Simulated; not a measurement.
# Lu3OsP4, a composed functional: a self-consistent calculation at fixed positions

Program: an electronic-structure code (development build), plane waves with its own PAW datasets. The cell is a known structure type with other elements put in, at an estimated volume. It was generated, and needn't be a real material.

## Input

Lengths are in Å, energies in eV and positions fractional. Keys for the starting density, mixing and convergence are left out.

```yaml
crystal:
  lattice:
    - [0.0, 5.140824, 0.0]
    - [3.818376, 0.0, 0.0]
    - [1.909188, 2.570412, -7.090811]
  atoms:
    - { symbol: Lu, position: [0.5, 0.0, 0.0] }
    - { symbol: Lu, position: [0.19096, 0.19096, 0.61808] }
    - { symbol: Lu, position: [0.80904, 0.80904, 0.38192] }
    - { symbol: Os, position: [0.0, 0.5, 0.0] }
    - { symbol: P, position: [0.53279, 0.37139, 0.25722] }
    - { symbol: P, position: [0.20999, 0.37139, 0.25722] }
    - { symbol: P, position: [0.46721, 0.62861, 0.74278] }
    - { symbol: P, position: [0.79001, 0.62861, 0.74278] }
kpoints:
  mp_grid: { grid: [4, 5, 3], shift: [0.5, 0.0, 0.0] }
magnetization:
  spin_polarized: false
scf:
  occupations: { method: fermi_dirac, width: 0.0183 }
  lower_state_search: "off"
hamiltonian:
  pseudopotentials: { kind: paw }
  xc: { exchange: r2scan, correlation: pbe }
basis:
  ecutwfc: 500
```

## Result

- Free energy: -58657.2777 eV per cell, -7332.1597 eV per atom (its zero depends on the PAW datasets)
- Energy extrapolated to zero smearing: -58657.2736 eV per cell
- Valence electrons: 111
- k-points at the start of the run: 30
- Spin: not polarised

Electrons near each atom are the smooth valence density's integral over a sphere (radii in Å: Lu 1.40, Os 1.40, P 1.39). The spheres may overlap, only waves up to 11 Å⁻¹ are summed, and the values aren't ionic charges.

| Atom | Electrons |
|---|---|
| Lu 1 | 23.04 |
| Lu 2 | 23.05 |
| Lu 3 | 23.05 |
| Os 4 | 14.82 |
| P 5 | 5.83 |
| P 6 | 5.83 |
| P 7 | 5.83 |
| P 8 | 5.83 |

Long-wave Fourier components of the smooth valence density, as its integral over the cell times exp(-iG·r), in electrons:

| h k l | d, Å | Re | Im |
|---|---|---|---|
| 0 0 1 | 7.091 | 2.72 | 0.00 |
| 1 0 0 | 4.833 | 2.07 | 0.00 |
| 1 0 1 | 4.833 | 2.07 | 0.00 |
| 0 1 0 | 3.687 | 15.0 | 0.00 |
| 0 1 1 | 3.687 | 15.0 | 0.00 |
| 0 0 2 | 3.545 | 22.9 | 0.00 |
| 1 0 2 | 3.480 | -37.5 | 0.00 |
| 1 0 -1 | 3.480 | -37.5 | 0.00 |
| 1 1 1 | 3.065 | 12.4 | 0.00 |
| 1 -1 0 | 3.065 | 12.3 | 0.00 |
| 0 1 2 | 2.970 | -17.1 | 0.00 |
| 0 1 -1 | 2.970 | -17.1 | 0.00 |
| 1 1 0 | 2.814 | -49.5 | 0.00 |
| 1 1 2 | 2.814 | -49.5 | 0.00 |

This state isn't known to be the ground state.
